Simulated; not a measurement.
# CaOs, a composed functional: a self-consistent calculation at fixed positions

Program: an electronic-structure code (development build), plane waves with its own PAW datasets. The cell is a known structure type with other elements put in, at an estimated volume. It was generated, and needn't be a real material.

## Input

Lengths are in Å, energies in eV and positions fractional. Keys for the starting density, mixing and convergence are left out.

```yaml
crystal:
  lattice:
    - [3.11669933, 0.0, 0.0]
    - [-1.55835017, 2.69914446, 0.0]
    - [0.0, 0.0, 4.82814229]
  atoms:
    - { symbol: Ca, position: [0.3333, 0.6667, 0.5] }
    - { symbol: Os, position: [0.0, 0.0, 0.0] }
kpoints:
  mp_grid: { grid: [7, 7, 4], shift: [0.0, 0.0, 0.5] }
magnetization:
  spin_polarized: false
scf:
  occupations: { method: fermi_dirac }
  lower_state_search: "off"
hamiltonian:
  pseudopotentials: { kind: paw }
  xc: { exchange: pbe, correlation: none }
basis:
  ecutwfc: 420
```

## Result

- Free energy: -13050.8377 eV per cell, -6525.4189 eV per atom (its zero depends on the PAW datasets)
- Energy extrapolated to zero smearing: -13050.7953 eV per cell
- Valence electrons: 26
- k-points at the start of the run: 32
- Spin: not polarised

Electrons near each atom are the smooth valence density's integral over a sphere (radii in Å: Ca 1.40, Os 1.40). The spheres may overlap, only waves up to 11 Å⁻¹ are summed, and the values aren't ionic charges.

| Atom | Electrons |
|---|---|
| Ca 1 | 8.74 |
| Os 2 | 14.53 |

Long-wave Fourier components of the smooth valence density, as its integral over the cell times exp(-iG·r), in electrons:

| h k l | d, Å | Re | Im |
|---|---|---|---|
| 0 0 1 | 4.828 | 5.14 | 0.00 |
| 0 1 0 | 2.699 | 5.49 | 4.48 |
| 1 0 0 | 2.699 | 5.49 | -4.48 |
| 1 -1 0 | 2.699 | 5.48 | 4.48 |
| 0 0 2 | 2.414 | 11.1 | 0.00 |
| 0 1 1 | 2.356 | 8.89 | -3.88 |
| 0 1 -1 | 2.356 | 8.89 | -3.88 |
| 1 0 1 | 2.356 | 8.89 | 3.88 |
| 1 0 -1 | 2.356 | 8.89 | 3.88 |
| 1 -1 1 | 2.356 | 8.90 | -3.88 |
| 1 -1 -1 | 2.356 | 8.90 | -3.88 |
| 0 1 2 | 1.799 | 2.54 | 2.66 |
| 0 1 -2 | 1.799 | 2.54 | 2.66 |
| 1 0 2 | 1.799 | 2.54 | -2.66 |

This state isn't known to be the ground state.
